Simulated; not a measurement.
# Sr4Se4, r2SCAN with spin-orbit coupling: a self-consistent calculation at fixed positions

Program: an electronic-structure code (development build), plane waves with its own PAW datasets. The cell is strained, with displaced atoms. It was generated, and needn't be a real material.

## Input

Lengths are in Å, energies in eV and positions fractional. Keys for the starting density, mixing and convergence are left out.

```yaml
crystal:
  lattice:
    - [-6.184996, -0.100085, 0.08452]
    - [-0.08452, -0.030371, 6.08102]
    - [3.150323, 6.250662, 2.967879]
  atoms:
    - { symbol: Sr, position: [0.017529, 0.97443, 0.017949] }
    - { symbol: Sr, position: [0.526237, 0.515474, 0.004772] }
    - { symbol: Sr, position: [0.7433, 0.758381, 0.495882] }
    - { symbol: Sr, position: [0.244107, 0.293769, 0.483761] }
    - { symbol: Se, position: [0.722826, 0.250664, 0.510936] }
    - { symbol: Se, position: [0.229503, 0.733212, 0.471365] }
    - { symbol: Se, position: [0.996638, 0.518118, 0.987542] }
    - { symbol: Se, position: [0.482112, 0.984907, 0.006205] }
kpoints:
  mp_grid: { grid: [4, 4, 3], shift: [0.0, 0.0, 0.5] }
magnetization:
  noncollinear: true
  spin_orbit: true
scf:
  occupations: { method: fermi_dirac }
hamiltonian:
  pseudopotentials: { kind: paw_fr }
  xc: r2scan
basis:
  ecutwfc: 500
```

## Result

- Free energy: -36120.2577 eV per cell, -4515.0322 eV per atom (its zero depends on the PAW datasets)
- Energy extrapolated to zero smearing: -36120.2577 eV per cell
- Valence electrons: 104
- k-points at the start of the run: 26
- Spin: spinor wavefunctions, with every site's spin moment under 0.01 μB

Electrons near each atom are the smooth valence density's integral over a sphere (radii in Å: Sr 1.40, Se 1.40). The spheres may overlap, only waves up to 11 Å⁻¹ are summed, and the values aren't ionic charges.

| Atom | Electrons |
|---|---|
| Sr 1 | 8.08 |
| Sr 2 | 8.03 |
| Sr 3 | 8.05 |
| Sr 4 | 8.11 |
| Se 5 | 15.17 |
| Se 6 | 15.25 |
| Se 7 | 15.20 |
| Se 8 | 15.19 |

Long-wave Fourier components of the smooth valence density, as the integral over the cell of the density times exp(-iG·r), in electrons:

| h k l | d, Å | Re | Im |
|---|---|---|---|
| 0 0 1 | 6.213 | 0.20 | -3.19 |
| 1 0 -1 | 5.606 | 5.01 | -1.60 |
| 0 1 0 | 5.481 | -3.21 | 5.09 |
| 1 0 0 | 5.465 | -0.48 | -0.99 |
| 0 1 1 | 5.441 | 6.24 | 3.07 |
| 1 1 0 | 4.394 | -0.27 | 4.08 |
| 1 -1 -1 | 4.276 | -0.44 | -3.42 |
| 1 1 -1 | 3.639 | -26.3 | -6.95 |
| 1 -1 -2 | 3.549 | -25.2 | -0.08 |
| 1 1 1 | 3.539 | -25.5 | -10.6 |
| 1 -1 0 | 3.497 | -26.6 | -3.86 |
| 1 0 -2 | 3.493 | -7.16 | -2.89 |
| 0 1 -1 | 3.438 | -0.17 | 5.36 |
| 0 1 2 | 3.409 | -7.33 | -0.95 |

This state isn't known to be the ground state.
